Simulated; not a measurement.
# Ru4S8, a composed functional: a self-consistent calculation at fixed positions

Program: an electronic-structure code (development build), plane waves with its own PAW datasets. The cell is a known structure type with other elements put in, at an estimated volume. It was generated, and needn't be a real material.

## Input

Lengths are in Å, energies in eV and positions fractional. Keys for the starting density, mixing and convergence are left out.

```yaml
crystal:
  lattice:
    - [5.477756, 0.0, 0.0]
    - [0.0, 5.554368, 0.0]
    - [0.0, 0.0, 7.345172]
  atoms:
    - { symbol: Ru, position: [0.0, 0.0, 0.0] }
    - { symbol: Ru, position: [0.5, 0.0, 0.5] }
    - { symbol: Ru, position: [0.5, 0.5, 0.0] }
    - { symbol: Ru, position: [0.0, 0.5, 0.5] }
    - { symbol: S, position: [0.39, 0.38, 0.41] }
    - { symbol: S, position: [0.11, 0.62, 0.91] }
    - { symbol: S, position: [0.89, 0.12, 0.59] }
    - { symbol: S, position: [0.61, 0.88, 0.09] }
    - { symbol: S, position: [0.61, 0.62, 0.59] }
    - { symbol: S, position: [0.89, 0.38, 0.09] }
    - { symbol: S, position: [0.11, 0.88, 0.41] }
    - { symbol: S, position: [0.39, 0.12, 0.91] }
kpoints:
  mp_grid: { grid: [4, 3, 3], shift: [0.5, 0.0, 0.5] }
magnetization:
  spin_polarized: false
scf:
  occupations: { method: cold, width: 0.0129 }
  lower_state_search: "off"
hamiltonian:
  pseudopotentials: { kind: paw }
  xc: { exchange: r2scan, correlation: pbe }
basis:
  ecutwfc: 500
```

## Result

- Free energy: -30808.0150 eV per cell, -2567.3346 eV per atom (its zero depends on the PAW datasets)
- Energy extrapolated to zero smearing: -30808.0150 eV per cell
- Valence electrons: 112
- k-points at the start of the run: 8
- Spin: not polarised

Electrons near each atom are the smooth valence density's integral over a sphere (radii in Å: Ru 1.40, S 1.32). The spheres may overlap, only waves up to 11 Å⁻¹ are summed, and the values aren't ionic charges.

| Atom | Electrons |
|---|---|
| Ru 1 | 15.26 |
| Ru 2 | 15.26 |
| Ru 3 | 15.26 |
| Ru 4 | 15.26 |
| S 5 | 5.50 |
| S 6 | 5.50 |
| S 7 | 5.50 |
| S 8 | 5.50 |
| S 9 | 5.50 |
| S 10 | 5.50 |
| S 11 | 5.50 |
| S 12 | 5.50 |

Long-wave Fourier components of the smooth valence density, as its integral over the cell times exp(-iG·r), in electrons:

| h k l | d, Å | Re | Im |
|---|---|---|---|
| 0 0 2 | 3.673 | 56.6 | 0.00 |
| 1 1 1 | 3.445 | 31.3 | 0.00 |
| 1 1 -1 | 3.445 | 31.3 | 0.00 |
| 1 -1 1 | 3.445 | 31.3 | 0.00 |
| 1 -1 -1 | 3.445 | 31.3 | 0.00 |
| 1 0 2 | 3.050 | 12.1 | 0.00 |
| 1 0 -2 | 3.050 | -12.1 | 0.00 |
| 0 2 0 | 2.777 | 36.7 | 0.00 |
| 2 0 0 | 2.739 | 38.3 | 0.00 |
| 1 1 2 | 2.674 | -7.92 | 0.00 |
| 1 1 -2 | 2.674 | 7.92 | 0.00 |
| 1 -1 2 | 2.674 | 7.92 | 0.00 |
| 1 -1 -2 | 2.674 | -7.92 | 0.00 |
| 0 2 1 | 2.598 | 8.03 | 0.00 |

This state isn't known to be the ground state.
